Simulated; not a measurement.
# SeO3, r2SCAN: a self-consistent calculation at fixed positions

Program: an electronic-structure code (development build), plane waves with its own PAW datasets. The system is an isolated atom, molecule or cluster in a periodic box.

## Input

Lengths are in Å, energies in eV and positions fractional. Keys for the starting density, mixing and convergence are left out.

```yaml
crystal:
  lattice:
    - [10.264569, 0.0, 0.0]
    - [0.0, 10.785528, 0.0]
    - [0.0, 0.0, 10.913788]
  atoms:
    - { symbol: Se, position: [0.525402856, 0.477041815, 0.501391165] }
    - { symbol: O, position: [0.442970225, 0.402271253, 0.397543718] }
    - { symbol: O, position: [0.422687782, 0.521158042, 0.602456282] }
    - { symbol: O, position: [0.577312218, 0.597728747, 0.4329321] }
kpoints:
  mp_grid: { grid: [1, 1, 1], shift: [0.0, 0.0, 0.0] }
magnetization:
  spin_polarized: false
scf:
  occupations: { method: methfessel_paxton, width: 0.0734 }
  lower_state_search: "off"
hamiltonian:
  pseudopotentials: { kind: paw }
  xc: r2scan
basis:
  ecutwfc: 500
```

## Result

- Free energy: -7174.8834 eV per cell, -1793.7208 eV per atom (its zero depends on the PAW datasets)
- Energy extrapolated to zero smearing: -7174.8834 eV per cell
- Valence electrons: 34
- k-points at the start of the run: 1
- Spin: not polarised

Electrons near each atom are the smooth valence density's integral over a sphere (radii in Å: Se 1.40, O 0.95). The spheres may overlap, only waves up to 11 Å⁻¹ are summed, and the values aren't ionic charges.

| Atom | Electrons |
|---|---|
| Se 1 | 17.71 |
| O 2 | 5.67 |
| O 3 | 5.71 |
| O 4 | 5.73 |

Long-wave Fourier components of the smooth valence density, as its integral over the cell times exp(-iG·r), in electrons:

| h k l | d, Å | Re | Im |
|---|---|---|---|
| 0 0 1 | 10.914 | -30.0 | -2.38 |
| 0 1 0 | 10.786 | -30.5 | -1.30 |
| 1 0 0 | 10.265 | -30.9 | 0.19 |
| 0 1 1 | 7.671 | 25.9 | 2.26 |
| 0 1 -1 | 7.671 | 28.2 | -0.22 |
| 1 0 1 | 7.477 | 28.9 | 1.31 |
| 1 0 -1 | 7.477 | 25.8 | -3.09 |
| 1 1 0 | 7.436 | 25.6 | 1.45 |
| 1 -1 0 | 7.436 | 30.0 | -1.56 |
| 1 1 1 | 6.145 | -23.3 | -0.17 |
| 1 1 -1 | 6.145 | -22.5 | -0.85 |
| 1 -1 1 | 6.145 | -29.2 | -0.79 |
| 1 -1 -1 | 6.145 | -23.9 | 4.65 |
| 0 0 2 | 5.457 | 20.2 | 3.99 |

This state isn't known to be the ground state.
